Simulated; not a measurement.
# Ba4OP2, r2SCAN: a self-consistent calculation at fixed positions

Program: an electronic-structure code (development build), plane waves with its own PAW datasets. The cell is a known structure type with other elements put in, at an estimated volume. It was generated, and needn't be a real material.

## Input

Lengths are in Å, energies in eV and positions fractional. Keys for the starting density, mixing and convergence are left out.

```yaml
crystal:
  lattice:
    - [0.0, 4.938516, 0.0]
    - [4.938516, 0.0, 0.0]
    - [2.469258, 2.469258, -8.66171]
  atoms:
    - { symbol: Ba, position: [0.32751, 0.32751, 0.34498] }
    - { symbol: Ba, position: [0.67249, 0.67249, 0.65502] }
    - { symbol: O, position: [0.5, 0.5, 0.0] }
    - { symbol: P, position: [0.1368, 0.1368, 0.7264] }
    - { symbol: P, position: [0.8632, 0.8632, 0.2736] }
    - { symbol: Ba, position: [0.5, 0.0, 0.0] }
    - { symbol: Ba, position: [0.0, 0.5, 0.0] }
kpoints:
  mp_grid: { grid: [4, 4, 2], shift: [0.0, 0.0, 0.5] }
magnetization:
  spin_polarized: false
scf:
  occupations: { method: fermi_dirac }
  lower_state_search: "off"
hamiltonian:
  pseudopotentials: { kind: paw }
  xc: r2scan
basis:
  ecutwfc: 500
```

## Result

- Free energy: -25953.6485 eV per cell, -3707.6641 eV per atom (its zero depends on the PAW datasets)
- Energy extrapolated to zero smearing: -25953.6481 eV per cell
- Valence electrons: 56
- k-points at the start of the run: 10
- Spin: not polarised

Electrons near each atom are the smooth valence density's integral over a sphere (radii in Å: Ba 1.40, O 0.95, P 1.39). The spheres may overlap, only waves up to 11 Å⁻¹ are summed, and the values aren't ionic charges.

| Atom | Electrons |
|---|---|
| Ba 1 | 7.33 |
| Ba 2 | 7.33 |
| O 3 | 5.74 |
| P 4 | 4.36 |
| P 5 | 4.36 |
| Ba 6 | 7.49 |
| Ba 7 | 7.49 |

Long-wave Fourier components of the smooth valence density, as the integral over the cell of the density times exp(-iG·r), in electrons:

| h k l | d, Å | Re | Im |
|---|---|---|---|
| 0 0 1 | 8.662 | 12.1 | 0.00 |
| 0 1 0 | 4.749 | -6.52 | 0.00 |
| 0 1 1 | 4.749 | -6.52 | 0.00 |
| 1 0 0 | 4.749 | -6.52 | 0.00 |
| 1 0 1 | 4.749 | -6.52 | 0.00 |
| 0 0 2 | 4.331 | 6.24 | 0.00 |
| 0 1 2 | 3.753 | -0.46 | 0.00 |
| 0 1 -1 | 3.753 | -0.46 | 0.00 |
| 1 0 2 | 3.753 | -0.46 | 0.00 |
| 1 0 -1 | 3.753 | -0.46 | 0.00 |
| 1 1 1 | 3.492 | 9.98 | 0.00 |
| 1 -1 0 | 3.492 | 9.98 | 0.00 |
| 1 1 0 | 3.239 | -8.01 | 0.00 |
| 1 1 2 | 3.239 | -8.01 | 0.00 |

This state isn't known to be the ground state.
